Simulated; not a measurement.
# VB2, a composed functional: a self-consistent calculation at fixed positions

Program: an electronic-structure code (development build), plane waves with its own PAW datasets. The cell is a known structure type with other elements put in, at an estimated volume. It was generated, and needn't be a real material.

## Input

Lengths are in Å, energies in eV and positions fractional. Keys for the starting density, mixing and convergence are left out.

```yaml
crystal:
  lattice:
    - [2.980714, 0.0, 0.0]
    - [-1.490357, 2.581378, 0.0]
    - [0.0, 0.0, 3.013447]
  atoms:
    - { symbol: V, position: [0.0, 0.0, 0.0], spin: 2.0 }
    - { symbol: B, position: [0.3333, 0.6667, 0.5] }
    - { symbol: B, position: [0.6666, 0.3333, 0.5] }
kpoints:
  mp_grid: { grid: [4, 4, 4], shift: [0, 0, 0] }
magnetization:
  spin_polarized: true
scf:
  occupations: { method: fermi_dirac }
hamiltonian:
  pseudopotentials: { kind: paw }
  xc: { exchange: pbe, correlation: pbe, exx: { coeff: 0.058 } }
basis:
  ecutwfc: 420
```

## Result

The hybrid ran on the mesh above. Its free energy and density were then corrected to a 7×7×6 mesh, by adding the change that a PBE run showed between the two meshes.

- Free energy: -3226.2670 eV per cell, -1075.4223 eV per atom (its zero depends on the PAW datasets)
- Valence electrons: 19
- k-points at the start of the run: 21
- Spin: collinear
- Total spin moment of the cell: about -0.2 μB

Electrons near each atom are the smooth valence density's integral over a sphere (radii in Å: V 1.40, B 1.15). The spheres may overlap, only waves up to 11 Å⁻¹ are summed, and the values aren't ionic charges. The spin moments are the program's own, from other spheres that don't overlap.

| Atom | Electrons | Spin moment, μB |
|---|---|---|
| V 1 | 12.95 | -0.14 |
| B 2 | 3.59 | 0.00 |
| B 3 | 3.59 | 0.00 |

Long-wave Fourier components of the smooth valence density, as its integral over the cell times exp(-iG·r), in electrons:

| h k l | d, Å | Re | Im |
|---|---|---|---|
| 0 0 1 | 3.013 | 5.56 | 0.00 |
| 0 1 0 | 2.581 | 6.27 | 0.00 |
| 1 0 0 | 2.581 | 6.27 | 0.00 |
| 1 -1 0 | 2.581 | 6.27 | 0.00 |
| 0 1 1 | 1.960 | 6.04 | 0.00 |
| 0 1 -1 | 1.960 | 6.04 | 0.00 |
| 1 0 1 | 1.960 | 6.04 | 0.00 |
| 1 0 -1 | 1.960 | 6.04 | 0.00 |
| 1 -1 1 | 1.960 | 6.04 | 0.00 |
| 1 -1 -1 | 1.960 | 6.04 | 0.00 |
| 0 0 2 | 1.507 | 3.93 | 0.00 |
| 1 1 0 | 1.490 | 3.71 | 0.00 |
| 1 -2 0 | 1.490 | 3.71 | 0.00 |
| 2 -1 0 | 1.490 | 3.71 | 0.00 |

This state isn't known to be the ground state.
